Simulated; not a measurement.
# K2Yb2Si2S8, a composed functional: a self-consistent calculation at fixed positions

Program: an electronic-structure code (development build), plane waves with its own PAW datasets. The cell is strained, with displaced atoms. It was generated, and needn't be a real material.

## Input

Lengths are in Å, energies in eV and positions fractional. Keys for the starting density, mixing and convergence are left out.

```yaml
crystal:
  lattice:
    - [6.152619, 0.026793, 0.006756]
    - [0.027815, 6.510912, 0.042315]
    - [-2.583549, 0.041291, 8.133443]
  atoms:
    - { symbol: K, position: [0.272016, 0.188975, 0.073757] }
    - { symbol: K, position: [0.726066, 0.695432, 0.936576] }
    - { symbol: Yb, position: [0.223019, 0.171258, 0.542679] }
    - { symbol: Yb, position: [0.763471, 0.662052, 0.455064] }
    - { symbol: Si, position: [0.220444, 0.71083, 0.33639] }
    - { symbol: Si, position: [0.774335, 0.207155, 0.677753] }
    - { symbol: S, position: [0.011389, 0.433783, 0.2964] }
    - { symbol: S, position: [0.982931, 0.934617, 0.700809] }
    - { symbol: S, position: [0.970096, 0.932389, 0.284401] }
    - { symbol: S, position: [0.027018, 0.421534, 0.705189] }
    - { symbol: S, position: [0.589362, 0.19406, 0.828962] }
    - { symbol: S, position: [0.419729, 0.711131, 0.175119] }
    - { symbol: S, position: [0.437889, 0.766477, 0.561871] }
    - { symbol: S, position: [0.568669, 0.261879, 0.431234] }
kpoints:
  mp_grid: { grid: [3, 3, 3], shift: [0.0, 0.0, 0.5] }
magnetization:
  spin_polarized: false
scf:
  occupations: { method: fermi_dirac, width: 0.0544 }
  lower_state_search: "off"
hamiltonian:
  pseudopotentials: { kind: paw }
  xc: { exchange: { pbe: 0.45, slater: 0.55 }, correlation: pbe }
basis:
  ecutwfc: 420
```

## Result

- Free energy: -38492.4693 eV per cell, -2749.4621 eV per atom (its zero depends on the PAW datasets)
- Energy extrapolated to zero smearing: -38492.3669 eV per cell
- Valence electrons: 122
- k-points at the start of the run: 14
- Spin: not polarised

Electrons near each atom are the smooth valence density's integral over a sphere (radii in Å: K 1.40, Yb 1.40, Si 1.40, S 1.32). The spheres may overlap, only waves up to 11 Å⁻¹ are summed, and the values aren't ionic charges.

| Atom | Electrons |
|---|---|
| K 1 | 7.82 |
| K 2 | 7.81 |
| Yb 3 | 22.08 |
| Yb 4 | 22.11 |
| Si 5 | 4.41 |
| Si 6 | 4.51 |
| S 7 | 5.38 |
| S 8 | 5.40 |
| S 9 | 5.47 |
| S 10 | 5.50 |
| S 11 | 5.51 |
| S 12 | 5.41 |
| S 13 | 5.55 |
| S 14 | 5.44 |

Long-wave Fourier components of the smooth valence density, as its integral over the cell times exp(-iG·r), in electrons:

| h k l | d, Å | Re | Im |
|---|---|---|---|
| 0 0 1 | 8.136 | -42.4 | -1.05 |
| 0 1 0 | 6.510 | 0.12 | -0.68 |
| 1 0 0 | 5.866 | 6.10 | 0.91 |
| 1 0 -1 | 5.632 | -7.00 | -0.42 |
| 0 1 1 | 5.116 | 14.4 | 8.19 |
| 0 1 -1 | 5.051 | -11.4 | -6.52 |
| 1 1 0 | 4.384 | -34.8 | -22.0 |
| 1 -1 0 | 4.332 | 35.4 | -17.8 |
| 1 1 -1 | 4.265 | 19.0 | 16.1 |
| 1 -1 -1 | 4.254 | -18.2 | 13.9 |
| 1 0 1 | 4.195 | -7.39 | 0.77 |
| 0 0 2 | 4.068 | 26.1 | -0.08 |
| 1 0 -2 | 3.947 | 20.2 | 1.38 |
| 1 1 1 | 3.551 | 16.3 | 14.6 |

This state isn't known to be the ground state.
